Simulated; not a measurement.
# Bi4MnSe7, r2SCAN: a self-consistent calculation at fixed positions

Program: an electronic-structure code (development build), plane waves with its own PAW datasets. The cell is a known structure type with other elements put in, at an estimated volume. It was generated, and needn't be a real material.

## Input

Lengths are in Å, energies in eV and positions fractional. Keys for the starting density, mixing and convergence are left out.

```yaml
crystal:
  lattice:
    - [0.0, 4.174697, 0.0]
    - [6.790981, -2.087349, 0.0]
    - [3.168553, 0.0, -12.030762]
  atoms:
    - { symbol: Bi, position: [0.12159, 0.24318, 0.07234] }
    - { symbol: Bi, position: [0.87841, 0.75682, 0.92766] }
    - { symbol: Bi, position: [0.3212, 0.6424, 0.33743] }
    - { symbol: Bi, position: [0.6788, 0.3576, 0.66257] }
    - { symbol: Mn, position: [0.0, 0.0, 0.5] }
    - { symbol: Se, position: [0.969, 0.938, 0.3005] }
    - { symbol: Se, position: [0.031, 0.062, 0.6995] }
    - { symbol: Se, position: [0.2574, 0.5148, 0.8559] }
    - { symbol: Se, position: [0.7426, 0.4852, 0.1441] }
    - { symbol: Se, position: [0.351, 0.702, 0.5473] }
    - { symbol: Se, position: [0.649, 0.298, 0.4527] }
    - { symbol: Se, position: [0.5, 0.0, 0.0] }
kpoints:
  mp_grid: { grid: [5, 3, 2], shift: [0.5, 0.0, 0.5] }
magnetization:
  spin_polarized: false
scf:
  occupations: { method: gaussian, width: 0.2098 }
  lower_state_search: "off"
hamiltonian:
  pseudopotentials: { kind: paw }
  xc: r2scan
basis:
  ecutwfc: 500
```

## Result

- Free energy: -91897.4787 eV per cell, -7658.1232 eV per atom (its zero depends on the PAW datasets)
- Energy extrapolated to zero smearing: -91897.3771 eV per cell
- Valence electrons: 187
- k-points at the start of the run: 15
- Spin: not polarised

Electrons near each atom are the smooth valence density's integral over a sphere (radii in Å: Bi 1.40, Mn 1.40, Se 1.40). The spheres may overlap, only waves up to 11 Å⁻¹ are summed, and the values aren't ionic charges.

| Atom | Electrons |
|---|---|
| Bi 1 | 12.61 |
| Bi 2 | 12.61 |
| Bi 3 | 12.62 |
| Bi 4 | 12.62 |
| Mn 5 | 13.94 |
| Se 6 | 15.00 |
| Se 7 | 15.00 |
| Se 8 | 14.96 |
| Se 9 | 14.96 |
| Se 10 | 14.97 |
| Se 11 | 14.97 |
| Se 12 | 15.02 |

Long-wave Fourier components of the smooth valence density, as its integral over the cell times exp(-iG·r), in electrons:

| h k l | d, Å | Re | Im |
|---|---|---|---|
| 0 0 1 | 12.031 | -8.53 | 0.00 |
| 0 1 0 | 6.567 | 2.78 | 0.00 |
| 0 1 1 | 6.503 | -1.91 | 0.00 |
| 0 0 2 | 6.015 | 25.6 | 0.00 |
| 0 1 -1 | 5.231 | -13.3 | 0.00 |
| 0 1 2 | 5.135 | -15.0 | 0.00 |
| 0 0 3 | 4.010 | 6.35 | 0.00 |
| 1 0 0 | 3.979 | 13.6 | 0.00 |
| 1 -1 0 | 3.979 | 13.6 | 0.00 |
| 0 1 -2 | 3.962 | 35.5 | 0.00 |
| 0 1 3 | 3.892 | -7.99 | 0.00 |
| 1 -1 -1 | 3.867 | 7.76 | 0.00 |
| 1 0 1 | 3.867 | 7.76 | 0.00 |
| 1 0 -1 | 3.693 | -11.0 | 0.00 |

This state isn't known to be the ground state.
